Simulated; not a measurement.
# Tm2Pb6, PBE: a self-consistent calculation at fixed positions

Program: an electronic-structure code (development build), plane waves with its own PAW datasets. The cell is strained, with displaced atoms. It was generated, and needn't be a real material.

## Input

Lengths are in Å, energies in eV and positions fractional. Keys for the starting density, mixing and convergence are left out.

```yaml
crystal:
  lattice:
    - [9.744754, -0.00735, -0.027171]
    - [-0.003675, 4.85697, 0.00223]
    - [-0.013585, 0.00223, 4.833207]
  atoms:
    - { symbol: Tm, position: [0.995822, 0.96718, 0.909202], spin: 3.0 }
    - { symbol: Tm, position: [0.497355, 0.980165, 0.999606], spin: -3.0 }
    - { symbol: Pb, position: [0.0357, 0.49119, 0.499855] }
    - { symbol: Pb, position: [0.513382, 0.496693, 0.547796] }
    - { symbol: Pb, position: [0.2309, 0.997495, 0.426994] }
    - { symbol: Pb, position: [0.746869, 0.069011, 0.466963] }
    - { symbol: Pb, position: [0.244997, 0.478033, 0.020764] }
    - { symbol: Pb, position: [0.745907, 0.513367, 0.974053] }
kpoints:
  mp_grid: { grid: [2, 4, 4], shift: [0.0, 0.5, 0.0] }
magnetization:
  spin_polarized: true
scf:
  occupations: { method: fermi_dirac, width: 0.0668 }
  lower_state_search: "off"
hamiltonian:
  pseudopotentials: { kind: paw }
  xc: pbe
basis:
  ecutwfc: 420
```

## Result

- Free energy: -97263.2811 eV per cell, -12157.9101 eV per atom (its zero depends on the PAW datasets)
- Valence electrons: 130
- Spin: collinear
- Total spin moment of the cell: about 0.0 μB

Electrons near each atom are the smooth valence density's integral over a sphere (radii in Å: Tm 1.40, Pb 1.40). The spheres may overlap, only waves up to 11 Å⁻¹ are summed, and the values aren't ionic charges. The spin moments are the program's own, from other spheres that don't overlap.

| Atom | Electrons | Spin moment, μB |
|---|---|---|
| Tm 1 | 20.85 | 1.20 |
| Tm 2 | 20.81 | -1.21 |
| Pb 3 | 12.13 | -0.01 |
| Pb 4 | 12.09 | 0.01 |
| Pb 5 | 12.12 | 0.00 |
| Pb 6 | 12.07 | 0.00 |
| Pb 7 | 12.09 | 0.00 |
| Pb 8 | 12.07 | 0.00 |

Long-wave Fourier components of the smooth valence density, as its integral over the cell times exp(-iG·r), in electrons:

| h k l | d, Å | Re | Im |
|---|---|---|---|
| 1 0 0 | 9.745 | 1.09 | -1.49 |
| 2 0 0 | 4.872 | 16.3 | -8.99 |
| 0 1 0 | 4.857 | 15.8 | 0.66 |
| 0 0 1 | 4.833 | 15.7 | 7.07 |
| 1 -1 0 | 4.350 | -1.02 | -0.57 |
| 1 1 0 | 4.344 | 2.92 | 1.84 |
| 1 0 -1 | 4.340 | 1.79 | -5.91 |
| 1 0 1 | 4.320 | -9.81 | 7.11 |
| 2 -1 0 | 3.442 | 18.7 | -3.73 |
| 2 0 -1 | 3.441 | 15.3 | -9.29 |
| 2 1 0 | 3.437 | 17.4 | 14.0 |
| 0 1 1 | 3.428 | 12.5 | 9.42 |
| 0 1 -1 | 3.424 | 18.1 | 7.71 |
| 2 0 1 | 3.422 | 13.2 | 24.2 |

This state isn't known to be the ground state. An open f shell has many self-consistent states, and a run often ends in a higher one.
